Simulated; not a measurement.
# FeTa, PBE: a self-consistent calculation at fixed positions

Program: an electronic-structure code (development build), plane waves with its own PAW datasets. The cell is a known structure type with other elements put in, then strained and with its atoms displaced. It was generated, and needn't be a real material.

## Input

Lengths are in Å, energies in eV and positions fractional. Keys for the starting density, mixing and convergence are left out.

```yaml
crystal:
  lattice:
    - [3.08528, -0.031989, 0.047605]
    - [-0.031989, 3.222085, -0.07199]
    - [0.047605, -0.07199, 3.267612]
  atoms:
    - { symbol: Fe, position: [0.006003, 0.993531, 0.054732] }
    - { symbol: Ta, position: [0.520733, 0.445306, 0.478909] }
kpoints:
  mp_grid: { grid: [6, 6, 6], shift: [0.5, 0.5, 0.0] }
magnetization:
  spin_polarized: false
scf:
  occupations: { method: gaussian, width: 0.046 }
  lower_state_search: "off"
hamiltonian:
  pseudopotentials: { kind: paw }
  xc: pbe
basis:
  ecutwfc: 420
```

## Result

- Free energy: -14412.4572 eV per cell, -7206.2286 eV per atom (its zero depends on the PAW datasets)
- Energy extrapolated to zero smearing: -14412.4549 eV per cell
- Valence electrons: 29
- k-points at the start of the run: 108
- Spin: not polarised

Electrons near each atom are the smooth valence density's integral over a sphere (radii in Å: Fe 1.40, Ta 1.40). The spheres may overlap, only waves up to 11 Å⁻¹ are summed, and the values aren't ionic charges.

| Atom | Electrons |
|---|---|
| Fe 1 | 15.88 |
| Ta 2 | 11.13 |

Long-wave Fourier components of the smooth valence density, as its integral over the cell times exp(-iG·r), in electrons:

| h k l | d, Å | Re | Im |
|---|---|---|---|
| 0 0 1 | 3.264 | 4.19 | -5.07 |
| 0 1 0 | 3.219 | 5.29 | -1.94 |
| 1 0 0 | 3.084 | 5.00 | 0.45 |
| 0 1 -1 | 2.344 | 13.4 | 4.58 |
| 1 0 1 | 2.275 | 13.1 | -3.50 |
| 1 -1 0 | 2.249 | 13.1 | -2.65 |
| 0 1 1 | 2.243 | 12.6 | -0.85 |
| 1 0 -1 | 2.209 | 12.7 | 1.71 |
| 1 1 0 | 2.206 | 13.2 | 0.89 |
| 1 -1 1 | 1.899 | 4.29 | -2.20 |
| 1 1 -1 | 1.835 | 4.30 | 2.35 |
| 1 1 1 | 1.820 | 4.44 | -3.46 |
| 1 -1 -1 | 1.808 | 4.92 | 3.52 |
| 0 0 2 | 1.632 | 7.13 | -3.66 |

This state isn't known to be the ground state.
